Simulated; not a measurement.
# Hg2I4, PBE: a self-consistent calculation at fixed positions

Program: an electronic-structure code (development build), plane waves with its own PAW datasets. The cell is strained, with displaced atoms. It was generated, and needn't be a real material.

## Input

Lengths are in Å, energies in eV and positions fractional. Keys for the starting density, mixing and convergence are left out.

```yaml
crystal:
  lattice:
    - [2.389897, 3.70493, -0.002413]
    - [2.350908, -3.680018, -0.058029]
    - [0.178032, -0.104674, -13.957148]
  atoms:
    - { symbol: Hg, position: [0.672923, 0.359612, 0.003455] }
    - { symbol: Hg, position: [0.336591, 0.665846, 0.499419] }
    - { symbol: I, position: [0.886121, 0.060497, 0.150011] }
    - { symbol: I, position: [0.122468, 0.894134, 0.644772] }
    - { symbol: I, position: [0.429006, 0.595919, 0.872011] }
    - { symbol: I, position: [0.592831, 0.424934, 0.36119] }
kpoints:
  mp_grid: { grid: [5, 5, 2], shift: [0.0, 0.5, 0.0] }
magnetization:
  spin_polarized: false
scf:
  occupations: { method: fermi_dirac, width: 0.0261 }
  lower_state_search: "off"
hamiltonian:
  pseudopotentials: { kind: paw }
  xc: pbe
basis:
  ecutwfc: 420
```

## Result

- Free energy: -57680.0574 eV per cell, -9613.3429 eV per atom (its zero depends on the PAW datasets)
- Energy extrapolated to zero smearing: -57680.0574 eV per cell
- Valence electrons: 108
- k-points at the start of the run: 26
- Spin: not polarised

Electrons near each atom are the smooth valence density's integral over a sphere (radii in Å: Hg 1.40, I 1.40). The spheres may overlap, only waves up to 11 Å⁻¹ are summed, and the values aren't ionic charges.

| Atom | Electrons |
|---|---|
| Hg 1 | 18.54 |
| Hg 2 | 18.51 |
| I 3 | 15.04 |
| I 4 | 15.08 |
| I 5 | 15.11 |
| I 6 | 15.05 |

Long-wave Fourier components of the smooth valence density, as the integral over the cell of the density times exp(-iG·r), in electrons:

| h k l | d, Å | Re | Im |
|---|---|---|---|
| 0 0 1 | 13.953 | 0.40 | -1.58 |
| 0 0 2 | 6.976 | 24.4 | 0.27 |
| 0 0 3 | 4.651 | 1.11 | 2.21 |
| 1 0 0 | 4.008 | -18.1 | 1.43 |
| 0 1 0 | 3.969 | -17.1 | 5.76 |
| 1 0 1 | 3.866 | 21.9 | 27.1 |
| 0 1 1 | 3.848 | -20.0 | -23.3 |
| 1 0 -1 | 3.839 | -22.3 | 28.0 |
| 0 1 -1 | 3.788 | 17.5 | -22.5 |
| 1 -1 0 | 3.692 | 6.29 | -1.84 |
| 1 -1 -1 | 3.583 | 1.48 | 4.28 |
| 1 -1 1 | 3.556 | 6.04 | -1.97 |
| 1 0 2 | 3.496 | -17.5 | -36.3 |
| 0 1 2 | 3.495 | -18.3 | -36.2 |

This state isn't known to be the ground state.
